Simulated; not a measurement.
# BaMg2Li2Si2, a composed functional: a self-consistent calculation at fixed positions

Program: an electronic-structure code (development build), plane waves with its own PAW datasets. The cell matches entry 8101152 of the Crystallography Open Database, at 0.987 times its volume per atom.

## Input

Lengths are in Å, energies in eV and positions fractional. Keys for the starting density, mixing and convergence are left out.

```yaml
crystal:
  lattice:
    - [2.278846, 3.947074, 0.0]
    - [-2.278846, 3.947074, 0.0]
    - [-2.278846, 1.315688, 8.64548]
  atoms:
    - { symbol: Ba, position: [0.0, 0.0, 0.0] }
    - { symbol: Mg, position: [0.86439, 0.27122, 0.59317] }
    - { symbol: Mg, position: [0.13561, 0.72878, 0.40683] }
    - { symbol: Li, position: [0.42941, 0.14118, 0.28823] }
    - { symbol: Li, position: [0.57059, 0.85882, 0.71177] }
    - { symbol: Si, position: [0.7579, 0.4842, 0.2737] }
    - { symbol: Si, position: [0.2421, 0.5158, 0.7263] }
kpoints:
  mp_grid: { grid: [3, 3, 1], shift: [0, 0, 0] }
magnetization:
  spin_polarized: false
scf:
  occupations: { method: fermi_dirac }
hamiltonian:
  pseudopotentials: { kind: paw }
  xc:
    exchange: pbe
    correlation: pbe
    exx: { coeff: 0.279, omega: 0.261 }
basis:
  ecutwfc: 420
```

## Result

The hybrid ran on the mesh above. Its free energy and density were then corrected to a 5×5×2 mesh, by adding the change that a PBE run showed between the two meshes.

- Free energy: -11487.7408 eV per cell, -1641.1058 eV per atom (its zero depends on the PAW datasets)
- Valence electrons: 44
- k-points at the start of the run: 4
- Spin: not polarised

Electrons near each atom are the smooth valence density's integral over a sphere (radii in Å: Ba 1.40, Mg 1.40, Li 1.40, Si 1.40). The spheres may overlap, only waves up to 11 Å⁻¹ are summed, and the values aren't ionic charges.

| Atom | Electrons |
|---|---|
| Ba 1 | 7.34 |
| Mg 2 | 8.95 |
| Mg 3 | 8.95 |
| Li 4 | 2.81 |
| Li 5 | 2.81 |
| Si 6 | 3.22 |
| Si 7 | 3.22 |

Long-wave Fourier components of the smooth valence density, as its integral over the cell times exp(-iG·r), in electrons:

| h k l | d, Å | Re | Im |
|---|---|---|---|
| 0 0 1 | 8.646 | -9.56 | 0.00 |
| 0 0 2 | 4.323 | 3.37 | 0.00 |
| 0 1 1 | 3.902 | 11.8 | 0.00 |
| 1 0 0 | 3.902 | 11.8 | 0.00 |
| 1 1 0 | 3.902 | 11.8 | 0.00 |
| 0 1 0 | 3.776 | 1.59 | 0.00 |
| 1 0 -1 | 3.776 | 1.58 | 0.00 |
| 1 1 1 | 3.776 | 1.58 | 0.00 |
| 0 1 2 | 3.372 | -8.01 | 0.00 |
| 1 0 1 | 3.372 | -8.00 | 0.00 |
| 1 1 -1 | 3.372 | -8.00 | 0.00 |
| 0 1 -1 | 3.141 | 0.29 | 0.00 |
| 1 0 -2 | 3.141 | 0.29 | 0.00 |
| 1 1 2 | 3.141 | 0.29 | 0.00 |

This state isn't known to be the ground state.
